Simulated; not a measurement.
# Cl2N2Mg2, PBE: a self-consistent calculation at fixed positions

Program: an electronic-structure code (development build), plane waves with its own PAW datasets. The cell is a known structure type with other elements put in, at an estimated volume. It was generated, and needn't be a real material.

## Input

Lengths are in Å, energies in eV and positions fractional. Keys for the starting density, mixing and convergence are left out.

```yaml
crystal:
  lattice:
    - [3.952407, 0.0, 0.0]
    - [0.0, 3.27075, 0.0]
    - [0.0, 0.0, 7.833536]
  atoms:
    - { symbol: Cl, position: [0.0, 0.0, 0.33] }
    - { symbol: Cl, position: [0.5, 0.5, 0.67] }
    - { symbol: "N", position: [0.0, 0.0, 0.95] }
    - { symbol: "N", position: [0.5, 0.5, 0.05] }
    - { symbol: Mg, position: [0.0, 0.5, 0.1] }
    - { symbol: Mg, position: [0.5, 0.0, 0.9] }
kpoints:
  mp_grid: { grid: [5, 6, 3], shift: [0.0, 0.5, 0.5] }
magnetization:
  spin_polarized: false
scf:
  occupations: { method: fermi_dirac, width: 0.0257 }
  lower_state_search: "off"
hamiltonian:
  pseudopotentials: { kind: paw }
  xc: pbe
basis:
  ecutwfc: 420
```

## Result

- Free energy: -6772.9796 eV per cell, -1128.8299 eV per atom (its zero depends on the PAW datasets)
- Energy extrapolated to zero smearing: -6772.9686 eV per cell
- Valence electrons: 44
- k-points at the start of the run: 18
- Spin: not polarised

Electrons near each atom are the smooth valence density's integral over a sphere (radii in Å: Cl 1.28, N 1.02, Mg 1.40). The spheres may overlap, only waves up to 11 Å⁻¹ are summed, and the values aren't ionic charges.

| Atom | Electrons |
|---|---|
| Cl 1 | 6.14 |
| Cl 2 | 6.14 |
| N 3 | 4.63 |
| N 4 | 4.63 |
| Mg 5 | 9.96 |
| Mg 6 | 9.96 |

Long-wave Fourier components of the smooth valence density, as its integral over the cell times exp(-iG·r), in electrons:

| h k l | d, Å | Re | Im |
|---|---|---|---|
| 0 0 1 | 7.833 | 17.9 | 0.00 |
| 0 0 2 | 3.917 | 6.30 | 0.00 |
| 1 0 1 | 3.529 | 0.00 | -14.0 |
| 1 0 -1 | 3.529 | 0.00 | 14.0 |
| 0 1 1 | 3.018 | 0.00 | 4.23 |
| 0 1 -1 | 3.018 | 0.00 | -4.23 |
| 1 0 2 | 2.782 | 0.00 | -4.24 |
| 1 0 -2 | 2.782 | 0.00 | 4.24 |
| 0 0 3 | 2.611 | 5.08 | 0.00 |
| 1 1 0 | 2.520 | -2.31 | 0.00 |
| 1 -1 0 | 2.520 | -2.31 | 0.00 |
| 0 1 2 | 2.510 | 0.00 | 20.0 |
| 0 1 -2 | 2.510 | 0.00 | -20.0 |
| 1 1 1 | 2.399 | -7.46 | 0.00 |

This state isn't known to be the ground state.
